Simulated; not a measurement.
# H6Li2Eu2, PBE +U: a self-consistent calculation at fixed positions

Program: an electronic-structure code (development build), plane waves with its own PAW datasets. The cell is strained, with displaced atoms. It was generated, and needn't be a real material.

## Input

Lengths are in Å, energies in eV and positions fractional. Keys for the starting density, mixing and convergence are left out.

```yaml
crystal:
  lattice:
    - [7.446347, -0.050347, 0.049052]
    - [-0.025173, 3.66995, 0.029512]
    - [0.024526, 0.029512, 3.562356]
  atoms:
    - { symbol: H, position: [0.282738, 0.011287, 0.992031] }
    - { symbol: H, position: [0.728116, 0.965878, 0.999375] }
    - { symbol: H, position: [0.987404, 0.542187, 0.960658] }
    - { symbol: H, position: [0.51647, 0.491752, 0.97819] }
    - { symbol: H, position: [0.007752, 0.000337, 0.462274] }
    - { symbol: H, position: [0.488886, 0.022991, 0.455417] }
    - { symbol: Li, position: [0.016038, 0.030869, 0.958198] }
    - { symbol: Li, position: [0.485741, 0.999568, 0.999567] }
    - { symbol: Eu, position: [0.258688, 0.490672, 0.504903] }
    - { symbol: Eu, position: [0.731508, 0.461903, 0.542311] }
kpoints:
  mp_grid: { grid: [3, 5, 5], shift: [0.0, 0.0, 0.5] }
magnetization:
  spin_polarized: true
scf:
  occupations: { method: fermi_dirac, width: 0.1093 }
hamiltonian:
  pseudopotentials: { kind: paw }
  xc: pbe
  hubbard:
    projectors: all-electron-ortho-atomic
    sites: [{ species: Eu, l: f, u: 4.98, j: 0.72 }]
basis:
  ecutwfc: 420
```

## Result

- Free energy: -18041.3873 eV per cell, -1804.1387 eV per atom (its zero depends on the PAW datasets)
- Energy extrapolated to zero smearing: -18041.3851 eV per cell
- Valence electrons: 46
- k-points at the start of the run: 38
- Spin: collinear
- Total spin moment of the cell: about 14.0 μB

Electrons near each atom are the smooth valence density's integral over a sphere (radii in Å: H 0.66, Li 1.40, Eu 1.40). The spheres may overlap, only waves up to 11 Å⁻¹ are summed, and the values aren't ionic charges. The spin moments are the program's own, from other spheres that don't overlap.

| Atom | Electrons | Spin moment, μB |
|---|---|---|
| H 1 | 0.69 | -0.02 |
| H 2 | 0.66 | -0.02 |
| H 3 | 0.66 | -0.02 |
| H 4 | 0.68 | -0.02 |
| H 5 | 0.66 | -0.02 |
| H 6 | 0.68 | -0.02 |
| Li 7 | 3.19 | 0.00 |
| Li 8 | 3.66 | 0.00 |
| Eu 9 | 14.91 | 6.70 |
| Eu 10 | 14.91 | 6.56 |

Long-wave Fourier components of the smooth valence density, as its integral over the cell times exp(-iG·r), in electrons:

| h k l | d, Å | Re | Im |
|---|---|---|---|
| 1 0 0 | 7.445 | -2.92 | -0.51 |
| 2 0 0 | 3.723 | -16.6 | -1.35 |
| 0 1 0 | 3.669 | -16.5 | -3.63 |
| 0 0 1 | 3.562 | -16.2 | 3.80 |
| 1 -1 0 | 3.309 | -0.12 | -0.61 |
| 1 1 0 | 3.273 | 3.03 | 0.01 |
| 1 0 1 | 3.230 | -1.02 | 0.58 |
| 1 0 -1 | 3.196 | 3.68 | 0.02 |
| 2 -1 0 | 2.631 | 19.4 | -0.98 |
| 2 1 0 | 2.595 | 18.2 | 3.17 |
| 2 0 1 | 2.591 | 19.1 | -1.14 |
| 0 1 1 | 2.577 | 19.1 | -0.09 |
| 2 0 -1 | 2.556 | 17.7 | 3.03 |
| 0 1 -1 | 2.535 | 17.7 | 4.90 |

A later search on this cell and these settings reached a state 8.6 meV per atom lower, so the state above isn't the ground state.
